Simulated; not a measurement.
# Hg2Ti2, PBE: a self-consistent calculation at fixed positions

Program: an electronic-structure code (development build), plane waves with its own PAW datasets. The cell is disordered. It was generated, and needn't be a real material.

## Input

Lengths are in Å, energies in eV and positions fractional. Keys for the starting density, mixing and convergence are left out.

```yaml
crystal:
  lattice:
    - [4.95908, 0.043829, -0.539844]
    - [0.312838, 3.89442, 0.310089]
    - [-0.643452, 0.01063, 4.356093]
  atoms:
    - { symbol: Hg, position: [0.566124, 0.161021, 0.598743] }
    - { symbol: Hg, position: [0.345322, 0.013452, 0.055306] }
    - { symbol: Ti, position: [0.834738, 0.309799, 0.153675] }
    - { symbol: Ti, position: [0.173864, 0.711198, 0.538675] }
kpoints:
  mp_grid: { grid: [4, 5, 4], shift: [0.0, 0.5, 0.5] }
magnetization:
  spin_polarized: false
scf:
  occupations: { method: fermi_dirac }
  lower_state_search: "off"
hamiltonian:
  pseudopotentials: { kind: paw }
  xc: pbe
basis:
  ecutwfc: 420
```

## Result

- Free energy: -32623.2992 eV per cell, -8155.8248 eV per atom (its zero depends on the PAW datasets)
- Energy extrapolated to zero smearing: -32623.2033 eV per cell
- Valence electrons: 64
- k-points at the start of the run: 40
- Spin: not polarised

Electrons near each atom are the smooth valence density's integral over a sphere (radii in Å: Hg 1.40, Ti 1.40). The spheres may overlap, only waves up to 11 Å⁻¹ are summed, and the values aren't ionic charges.

| Atom | Electrons |
|---|---|
| Hg 1 | 18.99 |
| Hg 2 | 18.97 |
| Ti 3 | 10.80 |
| Ti 4 | 10.83 |

Long-wave Fourier components of the smooth valence density, as its integral over the cell times exp(-iG·r), in electrons:

| h k l | d, Å | Re | Im |
|---|---|---|---|
| 1 0 0 | 4.803 | -14.9 | -7.16 |
| 0 0 1 | 4.243 | -1.70 | -1.57 |
| 0 1 0 | 3.890 | 17.5 | -13.5 |
| 1 0 -1 | 3.689 | 1.47 | 2.90 |
| 1 1 0 | 3.183 | 0.34 | 1.82 |
| 0 1 1 | 3.009 | 5.12 | -1.65 |
| 1 -1 0 | 2.885 | -29.6 | -17.8 |
| 1 0 1 | 2.836 | 1.66 | -10.0 |
| 0 1 -1 | 2.744 | 7.35 | -4.09 |
| 1 -1 -1 | 2.681 | 3.32 | -2.29 |
| 1 1 -1 | 2.673 | 6.82 | -23.6 |
| 1 1 1 | 2.436 | -20.3 | -22.5 |
| 2 0 0 | 2.401 | -3.26 | 2.23 |
| 2 0 -1 | 2.370 | -19.7 | 15.5 |

This state isn't known to be the ground state.
